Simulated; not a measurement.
# La2GeMgO6, r2SCAN: a self-consistent calculation at fixed positions

Program: an electronic-structure code (development build), plane waves with its own PAW datasets. The cell is a slab in vacuum. It was generated, and needn't be a real material.

## Input

Lengths are in Å, energies in eV and positions fractional. Keys for the starting density, mixing and convergence are left out.

```yaml
crystal:
  lattice:
    - [5.507126, 0.0, 0.0]
    - [2.70934, 4.793033, 0.0]
    - [0.0, 0.0, 20.86066734]
  atoms:
    - { symbol: La, position: [0.981163, 0.939859, 0.53021328] }
    - { symbol: Ge, position: [0.634204, 0.649545, 0.47683457] }
    - { symbol: Mg, position: [0.279001, 0.284795, 0.59253461] }
    - { symbol: O, position: [0.480595, 0.920779, 0.50306805] }
    - { symbol: O, position: [0.965731, 0.473871, 0.53418256] }
    - { symbol: O, position: [0.825114, 0.703565, 0.41878373] }
    - { symbol: O, position: [0.346767, 0.780761, 0.40746539] }
    - { symbol: O, position: [0.359279, 0.573563, 0.5280165] }
    - { symbol: O, position: [0.817664, 0.287583, 0.4372479] }
    - { symbol: La, position: [0.28217, 0.348143, 0.4098808] }
kpoints:
  mp_grid: { grid: [4, 4, 1], shift: [0.0, 0.0, 0.0] }
magnetization:
  spin_polarized: false
scf:
  occupations: { method: gaussian, width: 0.0193 }
  lower_state_search: "off"
hamiltonian:
  pseudopotentials: { kind: paw }
  xc: r2scan
efield:
  axis: 3
  dipole_correction: true
basis:
  ecutwfc: 500
```

## Result

- Free energy: -22170.3889 eV per cell, -2217.0389 eV per atom (its zero depends on the PAW datasets)
- Energy extrapolated to zero smearing: -22170.3883 eV per cell
- Valence electrons: 82
- k-points at the start of the run: 10
- Spin: not polarised

Electrons near each atom are the smooth valence density's integral over a sphere (radii in Å: La 1.40, Ge 1.40, Mg 1.40, O 0.95). The spheres may overlap, only waves up to 11 Å⁻¹ are summed, and the values aren't ionic charges.

| Atom | Electrons |
|---|---|
| La 1 | 8.31 |
| Ge 2 | 16.37 |
| Mg 3 | 8.99 |
| O 4 | 6.19 |
| O 5 | 5.71 |
| O 6 | 5.76 |
| O 7 | 5.55 |
| O 8 | 5.76 |
| O 9 | 5.62 |
| La 10 | 8.03 |

Long-wave Fourier components of the smooth valence density, as its integral over the cell times exp(-iG·r), in electrons:

| h k l | d, Å | Re | Im |
|---|---|---|---|
| 0 0 1 | 20.861 | -75.0 | -6.42 |
| 0 0 2 | 10.430 | 56.6 | 10.5 |
| 0 0 3 | 6.954 | -33.2 | -10.7 |
| 0 0 4 | 5.215 | 11.9 | 7.31 |
| 1 0 0 | 4.794 | -5.52 | -3.62 |
| 0 1 0 | 4.793 | -13.5 | 7.95 |
| 1 1 0 | 4.756 | -10.3 | -9.29 |
| 1 0 1 | 4.672 | 9.58 | 3.87 |
| 1 0 -1 | 4.672 | 0.79 | -0.69 |
| 0 1 1 | 4.671 | 17.9 | -6.78 |
| 0 1 -1 | 4.671 | 6.67 | -10.6 |
| 1 1 1 | 4.637 | 4.43 | 7.87 |
| 1 1 -1 | 4.637 | 12.9 | 11.5 |
| 1 0 2 | 4.356 | -12.7 | -0.68 |

This state isn't known to be the ground state.
